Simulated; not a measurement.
# Os2F4, a composed functional: a self-consistent calculation at fixed positions

Program: an electronic-structure code (development build), plane waves with its own PAW datasets. The cell is a known structure type with other elements put in, at an estimated volume. It was generated, and needn't be a real material.

## Input

Lengths are in Å, energies in eV and positions fractional. Keys for the starting density, mixing and convergence are left out.

```yaml
crystal:
  lattice:
    - [4.76899145, 0.0, 0.0]
    - [0.0, 4.76899145, 0.0]
    - [0.0, 0.0, 3.36010434]
  atoms:
    - { symbol: Os, position: [0.0, 0.0, 0.0] }
    - { symbol: Os, position: [0.5, 0.5, 0.5] }
    - { symbol: F, position: [0.3, 0.3, 0.0] }
    - { symbol: F, position: [0.2, 0.8, 0.5] }
    - { symbol: F, position: [0.7, 0.7, 0.0] }
    - { symbol: F, position: [0.8, 0.2, 0.5] }
kpoints:
  mp_grid: { grid: [4, 4, 5], shift: [0.5, 0.5, 0.5] }
magnetization:
  spin_polarized: false
scf:
  occupations: { method: cold, width: 0.0112 }
  lower_state_search: "off"
hamiltonian:
  pseudopotentials: { kind: paw }
  xc: { exchange: { pbe: 0.83, b88: 0.17 }, correlation: pbe }
basis:
  ecutwfc: 420
```

## Result

- Free energy: -26006.5324 eV per cell, -4334.4221 eV per atom (its zero depends on the PAW datasets)
- Energy extrapolated to zero smearing: -26006.5324 eV per cell
- Valence electrons: 60
- k-points at the start of the run: 9
- Spin: not polarised

Electrons near each atom are the smooth valence density's integral over a sphere (radii in Å: Os 1.40, F 0.96). The spheres may overlap, only waves up to 11 Å⁻¹ are summed, and the values aren't ionic charges.

| Atom | Electrons |
|---|---|
| Os 1 | 14.83 |
| Os 2 | 14.83 |
| F 3 | 6.75 |
| F 4 | 6.75 |
| F 5 | 6.75 |
| F 6 | 6.75 |

Long-wave Fourier components of the smooth valence density, as its integral over the cell times exp(-iG·r), in electrons:

| h k l | d, Å | Re | Im |
|---|---|---|---|
| 1 1 0 | 3.372 | 22.2 | 0.00 |
| 1 -1 0 | 3.372 | 22.2 | 0.00 |
| 0 1 1 | 2.747 | 10.4 | 0.00 |
| 0 1 -1 | 2.747 | 10.4 | 0.00 |
| 1 0 1 | 2.747 | 10.4 | 0.00 |
| 1 0 -1 | 2.747 | 10.4 | 0.00 |
| 0 2 0 | 2.385 | -1.11 | 0.00 |
| 2 0 0 | 2.385 | -1.11 | 0.00 |
| 1 1 1 | 2.380 | -16.7 | 0.00 |
| 1 1 -1 | 2.380 | -16.7 | 0.00 |
| 1 -1 1 | 2.380 | 16.7 | 0.00 |
| 1 -1 -1 | 2.380 | 16.7 | 0.00 |
| 1 2 0 | 2.133 | 9.38 | 0.00 |
| 1 -2 0 | 2.133 | -9.38 | 0.00 |

This state isn't known to be the ground state.
